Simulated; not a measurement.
# Mn2S2C, r2SCAN: a self-consistent calculation at fixed positions

Program: an electronic-structure code (development build), plane waves with its own PAW datasets. The cell is a known structure type with other elements put in, at an estimated volume. It was generated, and needn't be a real material.

## Input

Lengths are in Å, energies in eV and positions fractional. Keys for the starting density, mixing and convergence are left out.

```yaml
crystal:
  lattice:
    - [3.16499171, 0.0, 0.0]
    - [-1.58249536, 2.74096558, 0.0]
    - [0.0, 0.0, 8.27506363]
  atoms:
    - { symbol: Mn, position: [0.3333, 0.6667, 0.141] }
    - { symbol: Mn, position: [0.6667, 0.3333, 0.859] }
    - { symbol: S, position: [0.3333, 0.6667, 0.667] }
    - { symbol: S, position: [0.6667, 0.3333, 0.333] }
    - { symbol: C, position: [0.0, 0.0, 0.0] }
kpoints:
  mp_grid: { grid: [7, 7, 2], shift: [0.0, 0.0, 0.5] }
magnetization:
  spin_polarized: true
scf:
  occupations: { method: fermi_dirac }
hamiltonian:
  pseudopotentials: { kind: paw }
  xc: r2scan
basis:
  ecutwfc: 500
```

## Result

- Free energy: -9872.4125 eV per cell, -1974.4825 eV per atom (its zero depends on the PAW datasets)
- Energy extrapolated to zero smearing: -9872.3892 eV per cell
- Valence electrons: 46
- k-points at the start of the run: 49 (the crystal's symmetry wasn't imposed)
- Spin: collinear
- Total spin moment of the cell: about 0.0 μB

Electrons near each atom are the smooth valence density's integral over a sphere (radii in Å: Mn 1.40, S 1.32, C 1.06). The spheres may overlap, only waves up to 11 Å⁻¹ are summed, and the values aren't ionic charges. The spin moments are the program's own, from other spheres that don't overlap.

| Atom | Electrons | Spin moment, μB |
|---|---|---|
| Mn 1 | 14.62 | -2.80 |
| Mn 2 | 14.62 | 2.80 |
| S 3 | 5.26 | -0.13 |
| S 4 | 5.26 | 0.13 |
| C 5 | 3.76 | 0.00 |

Long-wave Fourier components of the smooth valence density, as its integral over the cell times exp(-iG·r), in electrons:

| h k l | d, Å | Re | Im |
|---|---|---|---|
| 0 0 1 | 8.275 | 16.2 | 0.00 |
| 0 0 2 | 4.138 | -5.70 | 0.00 |
| 0 0 3 | 2.758 | -10.8 | 0.00 |
| 0 1 0 | 2.741 | -9.78 | 0.00 |
| 1 0 0 | 2.741 | -9.78 | 0.00 |
| 1 -1 0 | 2.741 | -9.80 | 0.00 |
| 0 1 1 | 2.602 | 6.68 | 0.00 |
| 0 1 -1 | 2.602 | -12.6 | 0.00 |
| 1 0 1 | 2.602 | -12.6 | 0.00 |
| 1 0 -1 | 2.602 | 6.68 | 0.00 |
| 1 -1 1 | 2.602 | 6.67 | 0.00 |
| 1 -1 -1 | 2.602 | -12.6 | 0.00 |
| 0 1 2 | 2.285 | 20.3 | 0.00 |
| 0 1 -2 | 2.285 | -12.3 | 0.00 |

This state isn't known to be the ground state.
